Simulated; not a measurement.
# Pt8In16, PBE: a self-consistent calculation at fixed positions

Program: an electronic-structure code (development build), plane waves with its own PAW datasets. The cell is strained, with displaced atoms. It was generated, and needn't be a real material.

## Input

Lengths are in Å, energies in eV and positions fractional. Keys for the starting density, mixing and convergence are left out.

```yaml
crystal:
  lattice:
    - [-6.449066, 3.300008, 3.22474]
    - [3.216613, -3.279712, 6.413344]
    - [6.401151, 6.511906, -0.007721]
  atoms:
    - { symbol: Pt, position: [0.995254, 0.003878, 0.000618] }
    - { symbol: Pt, position: [0.001762, 0.003144, 0.491169] }
    - { symbol: Pt, position: [0.998731, 0.500493, 0.760665] }
    - { symbol: Pt, position: [0.996762, 0.500125, 0.247758] }
    - { symbol: Pt, position: [0.504031, 0.748809, 0.129769] }
    - { symbol: Pt, position: [0.50545, 0.750859, 0.626733] }
    - { symbol: Pt, position: [0.503242, 0.242872, 0.380606] }
    - { symbol: Pt, position: [0.497914, 0.258211, 0.86392] }
    - { symbol: In, position: [0.120389, 0.183058, 0.270687] }
    - { symbol: In, position: [0.12972, 0.190311, 0.782756] }
    - { symbol: In, position: [0.121224, 0.697196, 0.035759] }
    - { symbol: In, position: [0.121366, 0.692779, 0.52918] }
    - { symbol: In, position: [0.625857, 0.941068, 0.400315] }
    - { symbol: In, position: [0.619756, 0.933576, 0.906106] }
    - { symbol: In, position: [0.625421, 0.440182, 0.658704] }
    - { symbol: In, position: [0.624923, 0.431875, 0.154238] }
    - { symbol: In, position: [0.374165, 0.562624, 0.841094] }
    - { symbol: In, position: [0.366371, 0.566427, 0.338664] }
    - { symbol: In, position: [0.381955, 0.057623, 0.095847] }
    - { symbol: In, position: [0.378771, 0.05799, 0.604407] }
    - { symbol: In, position: [0.881127, 0.311566, 0.465829] }
    - { symbol: In, position: [0.876168, 0.314668, 0.971736] }
    - { symbol: In, position: [0.882609, 0.820162, 0.214137] }
    - { symbol: In, position: [0.878627, 0.821178, 0.721443] }
kpoints:
  mp_grid: { grid: [3, 3, 2], shift: [0.0, 0.0, 0.0] }
magnetization:
  spin_polarized: false
scf:
  occupations: { method: fermi_dirac, width: 0.0211 }
  lower_state_search: "off"
hamiltonian:
  pseudopotentials: { kind: paw }
  xc: pbe
basis:
  ecutwfc: 420
```

## Result

- Free energy: -189760.7044 eV per cell, -7906.6960 eV per atom (its zero depends on the PAW datasets)
- Energy extrapolated to zero smearing: -189760.6989 eV per cell
- Valence electrons: 352
- k-points at the start of the run: 10
- Spin: not polarised

Electrons near each atom are the smooth valence density's integral over a sphere (radii in Å: Pt 1.40, In 1.40). The spheres may overlap, only waves up to 11 Å⁻¹ are summed, and the values aren't ionic charges.

| Atom | Electrons |
|---|---|
| Pt 1 | 17.11 |
| Pt 2 | 17.06 |
| Pt 3 | 17.03 |
| Pt 4 | 17.08 |
| Pt 5 | 17.06 |
| Pt 6 | 17.05 |
| Pt 7 | 17.02 |
| Pt 8 | 17.09 |
| In 9 | 11.51 |
| In 10 | 11.48 |
| In 11 | 11.50 |
| In 12 | 11.46 |
| In 13 | 11.51 |
| In 14 | 11.49 |
| In 15 | 11.51 |
| In 16 | 11.47 |
| In 17 | 11.49 |
| In 18 | 11.47 |
| In 19 | 11.47 |
| In 20 | 11.51 |
| In 21 | 11.48 |
| In 22 | 11.52 |
| In 23 | 11.53 |
| In 24 | 11.48 |

Long-wave Fourier components of the smooth valence density, as its integral over the cell times exp(-iG·r), in electrons:

| h k l | d, Å | Re | Im |
|---|---|---|---|
| 0 0 1 | 8.766 | 2.37 | -0.74 |
| 0 1 0 | 7.753 | 2.44 | 0.10 |
| 1 0 0 | 7.496 | 1.06 | 1.18 |
| 1 0 -1 | 6.698 | 1.35 | 4.16 |
| 0 1 -1 | 5.996 | -3.11 | 2.88 |
| 1 -1 0 | 5.966 | -0.67 | 0.44 |
| 0 1 1 | 5.636 | -0.57 | -1.84 |
| 1 -1 -1 | 5.390 | -0.94 | -1.79 |
| 1 0 1 | 5.042 | 2.73 | -3.35 |
| 1 1 0 | 4.953 | 0.84 | -0.28 |
| 1 1 -1 | 4.799 | -0.30 | 0.89 |
| 1 -1 1 | 4.574 | 3.11 | 2.91 |
| 0 0 2 | 4.383 | -5.53 | 0.65 |
| 1 0 -2 | 4.351 | 3.60 | -0.73 |

This state isn't known to be the ground state.
